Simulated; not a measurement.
# Gd2CuO4, PBE: a self-consistent calculation at fixed positions

Program: an electronic-structure code (development build), plane waves with its own PAW datasets. The cell is disordered. It was generated, and needn't be a real material.

## Input

Lengths are in Å, energies in eV and positions fractional. Keys for the starting density, mixing and convergence are left out.

```yaml
crystal:
  lattice:
    - [4.876659, 0.388874, 1.242364]
    - [1.092372, 4.543032, 0.863466]
    - [0.283966, 0.438958, 4.441812]
  atoms:
    - { symbol: Gd, position: [0.283927, 0.059098, 0.297609] }
    - { symbol: Gd, position: [0.960294, 0.741629, 0.049309] }
    - { symbol: Cu, position: [0.546752, 0.714083, 0.788856] }
    - { symbol: O, position: [0.670174, 0.19455, 0.385829] }
    - { symbol: O, position: [0.507765, 0.328277, 0.716206] }
    - { symbol: O, position: [0.718971, 0.274387, 0.966102] }
    - { symbol: O, position: [0.006091, 0.525689, 0.598242] }
kpoints:
  mp_grid: { grid: [4, 4, 4], shift: [0.5, 0.0, 0.0] }
magnetization:
  spin_polarized: false
scf:
  occupations: { method: fermi_dirac }
  lower_state_search: "off"
hamiltonian:
  pseudopotentials: { kind: paw }
  xc: pbe
basis:
  ecutwfc: 420
```

## Result

- Free energy: -27539.1224 eV per cell, -3934.1603 eV per atom (its zero depends on the PAW datasets)
- Energy extrapolated to zero smearing: -27538.3379 eV per cell
- Valence electrons: 79
- k-points at the start of the run: 32
- Spin: not polarised

Electrons near each atom are the smooth valence density's integral over a sphere (radii in Å: Gd 1.40, Cu 1.40, O 0.95). The spheres may overlap, only waves up to 11 Å⁻¹ are summed, and the values aren't ionic charges.

| Atom | Electrons |
|---|---|
| Gd 1 | 15.91 |
| Gd 2 | 15.99 |
| Cu 3 | 18.89 |
| O 4 | 5.53 |
| O 5 | 5.50 |
| O 6 | 5.56 |
| O 7 | 5.55 |

Long-wave Fourier components of the smooth valence density, as its integral over the cell times exp(-iG·r), in electrons:

| h k l | d, Å | Re | Im |
|---|---|---|---|
| 1 0 0 | 4.609 | -9.00 | 4.45 |
| 0 1 0 | 4.374 | 1.55 | 11.2 |
| 0 0 1 | 4.158 | 8.44 | 5.02 |
| 1 1 0 | 3.725 | -5.95 | -5.24 |
| 1 0 1 | 3.535 | -6.95 | -7.17 |
| 1 1 1 | 3.481 | 10.9 | 10.5 |
| 0 1 1 | 3.377 | -15.4 | -4.52 |
| 1 -1 0 | 2.810 | -0.19 | -13.6 |
| 1 0 -1 | 2.775 | 15.3 | 21.7 |
| 0 1 -1 | 2.747 | 10.5 | 29.7 |
| 2 1 1 | 2.414 | 2.31 | 20.4 |
| 1 1 -1 | 2.375 | -3.50 | 0.22 |
| 1 -1 1 | 2.344 | -13.2 | 2.95 |
| 2 1 0 | 2.318 | -15.2 | 26.8 |

This state isn't known to be the ground state.
